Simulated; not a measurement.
# RbBH3, a composed functional: a self-consistent calculation at fixed positions

Program: an electronic-structure code (development build), plane waves with its own PAW datasets. The cell is a crystal's, with a point defect. It was generated, and needn't be a real material.

## Input

Lengths are in Å, energies in eV and positions fractional. Keys for the starting density, mixing and convergence are left out.

```yaml
crystal:
  lattice:
    - [2.783463, 2.641409, 0.014062]
    - [2.774875, -2.63243, -0.087507]
    - [0.053495, -0.077345, -4.005893]
  atoms:
    - { symbol: Rb, position: [0.004009, 0.000189, 0.001563] }
    - { symbol: B, position: [0.494835, 0.498713, 0.497618] }
    - { symbol: H, position: [0.497918, 0.255254, 0.667381] }
    - { symbol: H, position: [0.494018, 0.738062, 0.674881] }
    - { symbol: H, position: [0.742533, 0.499682, 0.329726] }
kpoints:
  mp_grid: { grid: [5, 5, 5], shift: [0.0, 0.0, 0.5] }
magnetization:
  spin_polarized: false
scf:
  occupations: { method: gaussian, width: 0.2459 }
  lower_state_search: "off"
hamiltonian:
  pseudopotentials: { kind: paw }
  xc: { exchange: { pbe: 0.84, rpbe: 0.16 }, correlation: lyp }
basis:
  ecutwfc: 420
```

## Result

- Free energy: -3471.1960 eV per cell, -694.2392 eV per atom (its zero depends on the PAW datasets)
- Energy extrapolated to zero smearing: -3471.1765 eV per cell
- Valence electrons: 15
- k-points at the start of the run: 63
- Spin: not polarised

Electrons near each atom are the smooth valence density's integral over a sphere (radii in Å: Rb 1.40, B 1.15, H 0.66). The spheres may overlap, only waves up to 11 Å⁻¹ are summed, and the values aren't ionic charges.

| Atom | Electrons |
|---|---|
| Rb 1 | 7.51 |
| B 2 | 3.44 |
| H 3 | 0.88 |
| H 4 | 0.83 |
| H 5 | 0.83 |

Long-wave Fourier components of the smooth valence density, as its integral over the cell times exp(-iG·r), in electrons:

| h k l | d, Å | Re | Im |
|---|---|---|---|
| 0 0 1 | 4.003 | 2.34 | 0.65 |
| 1 0 0 | 3.832 | 1.75 | 0.57 |
| 0 1 0 | 3.817 | 2.50 | -0.03 |
| 0 1 1 | 2.828 | 5.49 | 0.56 |
| 1 0 -1 | 2.781 | 5.04 | 0.84 |
| 1 1 0 | 2.778 | 5.17 | -0.75 |
| 1 0 1 | 2.755 | 6.25 | -1.58 |
| 0 1 -1 | 2.700 | 5.12 | -0.46 |
| 1 -1 0 | 2.635 | 4.71 | -0.75 |
| 1 1 1 | 2.312 | 1.33 | 0.21 |
| 1 1 -1 | 2.254 | 2.31 | 0.14 |
| 1 -1 -1 | 2.241 | 2.29 | 0.25 |
| 1 -1 1 | 2.163 | 1.13 | 0.27 |
| 0 0 2 | 2.001 | 1.59 | -0.52 |

This state isn't known to be the ground state.
